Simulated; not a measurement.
# V2Mg2O8Li2, r2SCAN: a self-consistent calculation at fixed positions

Program: an electronic-structure code (development build), plane waves with its own PAW datasets. The cell matches entry 4030193 of the Crystallography Open Database, at 1.013 times its volume per atom.

## Input

Lengths are in Å, energies in eV and positions fractional. Keys for the starting density, mixing and convergence are left out.

```yaml
crystal:
  lattice:
    - [2.82588388, 4.32410492, 0.0]
    - [2.82588388, -4.32410492, 0.0]
    - [0.0, 0.0, -6.26411038]
  atoms:
    - { symbol: V, position: [0.851, 0.149, 0.75] }
    - { symbol: V, position: [0.149, 0.851, 0.25] }
    - { symbol: Mg, position: [0.5, 0.5, 0.0] }
    - { symbol: Mg, position: [0.5, 0.5, 0.5] }
    - { symbol: O, position: [0.7335, 0.7717, 0.75] }
    - { symbol: O, position: [0.2665, 0.2283, 0.25] }
    - { symbol: O, position: [0.7717, 0.7335, 0.25] }
    - { symbol: O, position: [0.2283, 0.2665, 0.75] }
    - { symbol: O, position: [0.2584, 0.7416, 0.4686] }
    - { symbol: O, position: [0.7416, 0.2584, 0.9686] }
    - { symbol: O, position: [0.7416, 0.2584, 0.5314] }
    - { symbol: O, position: [0.2584, 0.7416, 0.0314] }
    - { symbol: Li, position: [0.1641, 0.8359, 0.75] }
    - { symbol: Li, position: [0.8359, 0.1641, 0.25] }
kpoints:
  mp_grid: { grid: [4, 4, 3], shift: [0.5, 0.5, 0.5] }
magnetization:
  spin_polarized: false
scf:
  occupations: { method: cold, width: 0.1496 }
  lower_state_search: "off"
hamiltonian:
  pseudopotentials: { kind: paw }
  xc: r2scan
basis:
  ecutwfc: 500
```

## Result

- Free energy: -14663.2326 eV per cell, -1047.3738 eV per atom (its zero depends on the PAW datasets)
- Energy extrapolated to zero smearing: -14663.2326 eV per cell
- Valence electrons: 100
- k-points at the start of the run: 12
- Spin: not polarised

Electrons near each atom are the smooth valence density's integral over a sphere (radii in Å: V 1.40, Mg 1.40, O 0.95, Li 1.40). The spheres may overlap, only waves up to 11 Å⁻¹ are summed, and the values aren't ionic charges.

| Atom | Electrons |
|---|---|
| V 1 | 14.66 |
| V 2 | 14.66 |
| Mg 3 | 9.42 |
| Mg 4 | 9.42 |
| O 5 | 5.76 |
| O 6 | 5.76 |
| O 7 | 5.76 |
| O 8 | 5.76 |
| O 9 | 5.80 |
| O 10 | 5.80 |
| O 11 | 5.80 |
| O 12 | 5.80 |
| Li 13 | 3.36 |
| Li 14 | 3.36 |

Long-wave Fourier components of the smooth valence density, as its integral over the cell times exp(-iG·r), in electrons:

| h k l | d, Å | Re | Im |
|---|---|---|---|
| 0 1 0 | 4.731 | -2.79 | 0.00 |
| 1 0 0 | 4.731 | -2.79 | 0.00 |
| 1 -1 0 | 4.324 | 7.79 | 0.00 |
| 0 1 1 | 3.775 | 15.5 | 0.00 |
| 0 1 -1 | 3.775 | -15.5 | 0.00 |
| 1 0 1 | 3.775 | -15.5 | 0.00 |
| 1 0 -1 | 3.775 | 15.5 | 0.00 |
| 1 -1 1 | 3.559 | -18.0 | 0.00 |
| 1 -1 -1 | 3.559 | 18.0 | 0.00 |
| 0 0 2 | 3.132 | -7.52 | 0.00 |
| 1 1 0 | 2.826 | 32.9 | 0.00 |
| 0 1 2 | 2.612 | -24.9 | 0.00 |
| 0 1 -2 | 2.612 | -24.9 | 0.00 |
| 1 0 2 | 2.612 | -24.9 | 0.00 |

This state isn't known to be the ground state.
